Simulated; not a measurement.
# SiF6Ni2, PBE: a self-consistent calculation at fixed positions

Program: an electronic-structure code (development build), plane waves with its own PAW datasets. The cell is a known structure type with other elements put in, then strained and with its atoms displaced. It was generated, and needn't be a real material.

## Input

Lengths are in Å, energies in eV and positions fractional. Keys for the starting density, mixing and convergence are left out.

```yaml
crystal:
  lattice:
    - [5.971014, -0.206707, 0.066672]
    - [-3.164521, 5.117394, -0.039103]
    - [0.055213, -0.005514, 5.031691]
  atoms:
    - { symbol: Si, position: [0.987103, 0.983783, 0.026013] }
    - { symbol: F, position: [0.12349, 0.859589, 0.20021] }
    - { symbol: F, position: [0.137478, 0.270155, 0.194151] }
    - { symbol: F, position: [0.699601, 0.855213, 0.196958] }
    - { symbol: F, position: [0.862659, 0.152003, 0.783718] }
    - { symbol: F, position: [0.253464, 0.134588, 0.793378] }
    - { symbol: F, position: [0.863319, 0.727839, 0.787094] }
    - { symbol: Ni, position: [0.33336, 0.68259, 0.257594] }
    - { symbol: Ni, position: [0.668988, 0.346889, 0.747015] }
kpoints:
  mp_grid: { grid: [4, 4, 4], shift: [0.0, 0.0, 0.5] }
magnetization:
  spin_polarized: false
scf:
  occupations: { method: fermi_dirac }
  lower_state_search: "off"
hamiltonian:
  pseudopotentials: { kind: paw }
  xc: pbe
basis:
  ecutwfc: 420
```

## Result

- Free energy: -17164.3300 eV per cell, -1907.1478 eV per atom (its zero depends on the PAW datasets)
- Energy extrapolated to zero smearing: -17164.0633 eV per cell
- Valence electrons: 82
- k-points at the start of the run: 32
- Spin: not polarised

Electrons near each atom are the smooth valence density's integral over a sphere (radii in Å: Si 1.40, F 0.96, Ni 1.38). The spheres may overlap, only waves up to 11 Å⁻¹ are summed, and the values aren't ionic charges.

| Atom | Electrons |
|---|---|
| Si 1 | 7.12 |
| F 2 | 6.81 |
| F 3 | 6.80 |
| F 4 | 6.83 |
| F 5 | 6.69 |
| F 6 | 6.77 |
| F 7 | 6.78 |
| Ni 8 | 17.36 |
| Ni 9 | 17.26 |

Long-wave Fourier components of the smooth valence density, as its integral over the cell times exp(-iG·r), in electrons:

| h k l | d, Å | Re | Im |
|---|---|---|---|
| 1 -1 0 | 5.286 | 0.74 | -0.67 |
| 0 0 1 | 5.031 | 12.0 | 0.31 |
| 0 1 0 | 5.005 | 0.86 | 1.51 |
| 1 0 0 | 4.969 | 1.48 | 0.30 |
| 1 -1 1 | 3.681 | 36.7 | 2.13 |
| 1 -1 -1 | 3.608 | -24.8 | -2.08 |
| 1 0 1 | 3.567 | -25.8 | 1.37 |
| 0 1 -1 | 3.550 | -26.4 | 2.25 |
| 0 1 1 | 3.546 | 36.9 | -2.74 |
| 1 0 -1 | 3.504 | 36.2 | -1.67 |
| 1 -2 0 | 3.002 | 19.8 | 4.67 |
| 2 -1 0 | 2.979 | 20.7 | -1.56 |
| 1 1 0 | 2.828 | 19.7 | -4.19 |
| 2 -2 0 | 2.643 | -23.7 | -4.02 |

This state isn't known to be the ground state.
